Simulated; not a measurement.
# Fe4Li4As4, r2SCAN: a self-consistent calculation at fixed positions

Program: an electronic-structure code (development build), plane waves with its own PAW datasets. The cell is a crystal's, with a point defect. It was generated, and needn't be a real material.

## Input

Lengths are in Å, energies in eV and positions fractional. Keys for the starting density, mixing and convergence are left out.

```yaml
crystal:
  lattice:
    - [3.905743, -0.005595, -6.563662]
    - [0.007252, 3.880596, 0.007641]
    - [3.848167, 0.0201, 6.529419]
  atoms:
    - { symbol: Fe, position: [0.99649, 0.001618, 0.033201] }
    - { symbol: Fe, position: [0.478041, 0.058904, 0.438367] }
    - { symbol: Fe, position: [0.252314, 0.489715, 0.238608] }
    - { symbol: Fe, position: [0.73246, 0.54786, 0.747263] }
    - { symbol: Li, position: [0.371216, 0.984237, 0.113406] }
    - { symbol: Li, position: [0.863623, 0.950211, 0.633071] }
    - { symbol: Li, position: [0.408793, 0.465262, 0.630859] }
    - { symbol: As, position: [0.881143, 0.488929, 0.11305] }
    - { symbol: As, position: [0.135685, 0.007391, 0.346766] }
    - { symbol: As, position: [0.640805, 0.095018, 0.900947] }
    - { symbol: Li, position: [0.119251, 0.470632, 0.843018] }
    - { symbol: As, position: [0.586545, 0.547806, 0.355219] }
kpoints:
  mp_grid: { grid: [3, 5, 3], shift: [0.0, 0.0, 0.5] }
magnetization:
  spin_polarized: false
scf:
  occupations: { method: fermi_dirac, width: 0.0392 }
  lower_state_search: "off"
hamiltonian:
  pseudopotentials: { kind: paw }
  xc: r2scan
basis:
  ecutwfc: 500
```

## Result

- Free energy: -38217.6672 eV per cell, -3184.8056 eV per atom (its zero depends on the PAW datasets)
- Energy extrapolated to zero smearing: -38217.6364 eV per cell
- Valence electrons: 136
- k-points at the start of the run: 23
- Spin: not polarised

Electrons near each atom are the smooth valence density's integral over a sphere (radii in Å: Fe 1.40, Li 1.40, As 1.40). The spheres may overlap, only waves up to 11 Å⁻¹ are summed, and the values aren't ionic charges.

| Atom | Electrons |
|---|---|
| Fe 1 | 16.39 |
| Fe 2 | 16.10 |
| Fe 3 | 16.17 |
| Fe 4 | 15.79 |
| Li 5 | 3.15 |
| Li 6 | 2.89 |
| Li 7 | 3.10 |
| As 8 | 14.50 |
| As 9 | 14.59 |
| As 10 | 14.26 |
| Li 11 | 2.63 |
| As 12 | 14.40 |

Long-wave Fourier components of the smooth valence density, as the integral over the cell of the density times exp(-iG·r), in electrons:

| h k l | d, Å | Re | Im |
|---|---|---|---|
| 1 0 0 | 6.697 | -3.46 | 11.8 |
| 0 0 1 | 6.646 | 6.74 | -27.4 |
| 1 0 -1 | 6.546 | 64.3 | 21.4 |
| 0 1 0 | 3.881 | -1.67 | -6.26 |
| 1 0 1 | 3.877 | -2.34 | 7.73 |
| 2 0 -1 | 3.818 | -4.99 | 18.5 |
| 1 0 -2 | 3.789 | 0.45 | 32.8 |
| 1 1 0 | 3.360 | 2.24 | -7.88 |
| 0 1 1 | 3.359 | -0.19 | -1.13 |
| 1 -1 0 | 3.356 | 7.50 | -16.9 |
| 2 0 0 | 3.349 | 2.80 | -14.8 |
| 1 -1 -1 | 3.344 | -11.0 | 16.0 |
| 0 1 -1 | 3.344 | 1.15 | -5.73 |
| 1 1 -1 | 3.332 | 8.68 | 14.0 |

This state isn't known to be the ground state. Spin polarisation was switched off, and a magnetic state may lie much lower.
